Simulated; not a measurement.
# Se4In2Tl2, a composed functional: a self-consistent calculation at fixed positions

Program: an electronic-structure code (development build), plane waves with its own PAW datasets. The cell is disordered. It was generated, and needn't be a real material. It carries a charge of -1 e.

## Input

Lengths are in Å, energies in eV and positions fractional. Keys for the starting density, mixing and convergence are left out.

```yaml
crystal:
  lattice:
    - [6.271834, -1.1373, -0.690226]
    - [0.748557, 6.59839, -2.289594]
    - [-0.422906, -0.059945, 5.595562]
  atoms:
    - { symbol: Se, position: [0.39916, 0.193175, 0.338271] }
    - { symbol: Se, position: [0.647279, 0.457269, 0.835723] }
    - { symbol: Se, position: [0.090932, 0.226305, 0.882511] }
    - { symbol: Se, position: [0.484218, 0.025524, 0.814004] }
    - { symbol: In, position: [0.400568, 0.664412, 0.294723] }
    - { symbol: In, position: [0.911407, 0.262433, 0.363987] }
    - { symbol: Tl, position: [0.058627, 0.810156, 0.933554] }
    - { symbol: Tl, position: [0.900866, 0.724774, 0.368086] }
kpoints:
  mp_grid: { grid: [3, 3, 4], shift: [0.0, 0.0, 0.0] }
magnetization:
  spin_polarized: false
scf:
  occupations: { method: tetrahedron }
  lower_state_search: "off"
hamiltonian:
  pseudopotentials: { kind: paw }
  xc: { exchange: r2scan, correlation: pbesol }
total_charge: -1
basis:
  ecutwfc: 500
```

## Result

- Free energy: -56114.5609 eV per cell, -7014.3201 eV per atom (its zero depends on the PAW datasets)
- Valence electrons: 117
- k-points at the start of the run: 19
- Spin: not polarised

Electrons near each atom are the smooth valence density's integral over a sphere (radii in Å: Se 1.40, In 1.40, Tl 1.40). The spheres may overlap, only waves up to 11 Å⁻¹ are summed, and the values aren't ionic charges.

| Atom | Electrons |
|---|---|
| Se 1 | 14.83 |
| Se 2 | 14.88 |
| Se 3 | 14.88 |
| Se 4 | 14.81 |
| In 5 | 11.29 |
| In 6 | 11.28 |
| Tl 7 | 11.28 |
| Tl 8 | 11.31 |

Long-wave Fourier components of the smooth valence density, as the integral over the cell of the density times exp(-iG·r), in electrons:

| h k l | d, Å | Re | Im |
|---|---|---|---|
| 0 1 0 | 6.567 | 3.27 | -14.6 |
| 1 0 0 | 6.279 | -3.13 | -4.41 |
| 0 0 1 | 5.164 | 8.24 | 1.06 |
| 0 1 -1 | 5.011 | -3.74 | -6.63 |
| 1 -1 0 | 4.773 | 2.14 | -19.3 |
| 1 0 -1 | 4.451 | 10.1 | -1.68 |
| 1 1 0 | 4.335 | -5.94 | -11.0 |
| 1 1 -1 | 4.172 | -5.48 | -6.05 |
| 1 -1 1 | 3.703 | 11.1 | -6.09 |
| 1 0 1 | 3.645 | -1.83 | -6.88 |
| 0 1 1 | 3.502 | 9.16 | 5.19 |
| 0 2 -1 | 3.361 | 27.9 | -21.0 |
| 1 -1 -1 | 3.336 | -4.57 | -0.98 |
| 0 2 0 | 3.284 | -23.4 | -11.6 |

This state isn't known to be the ground state.
